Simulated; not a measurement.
# LiPt, a composed functional: a self-consistent calculation at fixed positions

Program: an electronic-structure code (development build), plane waves with its own PAW datasets. The cell matches entry 1523302 of the Crystallography Open Database, at 0.995 times its volume per atom.

## Input

Lengths are in Å, energies in eV and positions fractional. Keys for the starting density, mixing and convergence are left out.

```yaml
crystal:
  lattice:
    - [2.72373364, 0.0, 0.0]
    - [-1.36186682, 2.35882522, 0.0]
    - [0.0, 0.0, 4.2193909]
  atoms:
    - { symbol: Li, position: [0.3333, 0.6667, 0.5] }
    - { symbol: Pt, position: [0.0, 0.0, 0.0] }
kpoints:
  mp_grid: { grid: [5, 5, 3], shift: [0, 0, 0] }
magnetization:
  spin_polarized: false
scf:
  occupations: { method: gaussian, width: 0.0211 }
hamiltonian:
  pseudopotentials: { kind: paw }
  xc:
    exchange: pbe
    correlation: pbe
    exx: { coeff: 0.132, omega: 0.252 }
basis:
  ecutwfc: 420
```

## Result

The hybrid ran on the mesh above. Its free energy and density were then corrected to a 7×7×4 mesh, by adding the change that a PBE run showed between the two meshes.

- Free energy: -12730.0638 eV per cell, -6365.0319 eV per atom (its zero depends on the PAW datasets)
- Valence electrons: 21
- k-points at the start of the run: 18
- Spin: not polarised

Electrons near each atom are the smooth valence density's integral over a sphere (radii in Å: Li 1.40, Pt 1.40). The spheres may overlap, only waves up to 11 Å⁻¹ are summed, and the values aren't ionic charges.

| Atom | Electrons |
|---|---|
| Li 1 | 3.11 |
| Pt 2 | 17.10 |

Long-wave Fourier components of the smooth valence density, as its integral over the cell times exp(-iG·r), in electrons:

| h k l | d, Å | Re | Im |
|---|---|---|---|
| 0 0 1 | 4.219 | 11.6 | 0.00 |
| 1 0 0 | 2.359 | 7.42 | -1.43 |
| 0 1 0 | 2.359 | 7.42 | 1.43 |
| 1 -1 0 | 2.359 | 7.41 | 1.43 |
| 0 0 2 | 2.110 | 8.27 | 0.00 |
| 0 1 1 | 2.059 | 7.45 | -1.32 |
| 0 1 -1 | 2.059 | 7.45 | -1.32 |
| 1 0 1 | 2.059 | 7.45 | 1.32 |
| 1 0 -1 | 2.059 | 7.45 | 1.32 |
| 1 -1 1 | 2.059 | 7.44 | -1.32 |
| 1 -1 -1 | 2.059 | 7.44 | -1.32 |
| 0 1 2 | 1.573 | 3.12 | 1.11 |
| 0 1 -2 | 1.573 | 3.12 | 1.11 |
| 1 0 2 | 1.573 | 3.12 | -1.11 |

This state isn't known to be the ground state.
